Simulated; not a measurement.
# GaHSnBa, PBE: a self-consistent calculation at fixed positions

Program: an electronic-structure code (development build), plane waves with its own PAW datasets. The cell is strained, with displaced atoms. It was generated, and needn't be a real material.

## Input

Lengths are in Å, energies in eV and positions fractional. Keys for the starting density, mixing and convergence are left out.

```yaml
crystal:
  lattice:
    - [4.645618, -0.012879, 0.019633]
    - [-2.333962, 4.043119, -0.010622]
    - [0.023201, -0.001099, 5.442022]
  atoms:
    - { symbol: Ga, position: [0.716809, 0.374715, 0.612265] }
    - { symbol: H, position: [0.684191, 0.308081, 0.92243] }
    - { symbol: Sn, position: [0.343333, 0.667181, 0.443146] }
    - { symbol: Ba, position: [0.055389, 0.000776, 0.003304] }
kpoints:
  mp_grid: { grid: [5, 5, 4], shift: [0.5, 0.5, 0.5] }
magnetization:
  spin_polarized: false
scf:
  occupations: { method: fermi_dirac }
  lower_state_search: "off"
hamiltonian:
  pseudopotentials: { kind: paw }
  xc: pbe
basis:
  ecutwfc: 420
```

## Result

- Free energy: -15774.5000 eV per cell, -3943.6250 eV per atom (its zero depends on the PAW datasets)
- Energy extrapolated to zero smearing: -15774.4987 eV per cell
- Valence electrons: 38
- k-points at the start of the run: 50
- Spin: not polarised

Electrons near each atom are the smooth valence density's integral over a sphere (radii in Å: Ga 1.40, H 0.66, Sn 1.40, Ba 1.40). The spheres may overlap, only waves up to 11 Å⁻¹ are summed, and the values aren't ionic charges.

| Atom | Electrons |
|---|---|
| Ga 1 | 12.03 |
| H 2 | 0.66 |
| Sn 3 | 12.27 |
| Ba 4 | 7.36 |

Long-wave Fourier components of the smooth valence density, as its integral over the cell times exp(-iG·r), in electrons:

| h k l | d, Å | Re | Im |
|---|---|---|---|
| 0 0 1 | 5.442 | -12.0 | 3.62 |
| 0 1 0 | 4.037 | -7.49 | 0.62 |
| 1 -1 0 | 4.036 | -5.94 | -1.98 |
| 1 0 0 | 4.017 | -3.26 | 0.72 |
| 1 -1 1 | 3.254 | 18.9 | -5.33 |
| 1 0 1 | 3.243 | 0.48 | -0.75 |
| 0 1 -1 | 3.243 | 5.45 | 0.39 |
| 0 1 1 | 3.241 | 20.1 | -5.59 |
| 1 -1 -1 | 3.230 | 2.63 | -0.72 |
| 1 0 -1 | 3.221 | 18.2 | -1.20 |
| 0 0 2 | 2.721 | 10.1 | -3.21 |
| 1 -2 0 | 2.334 | 16.1 | 0.38 |
| 1 1 0 | 2.323 | 15.0 | -5.20 |
| 2 -1 0 | 2.323 | 15.3 | -4.92 |

This state isn't known to be the ground state.
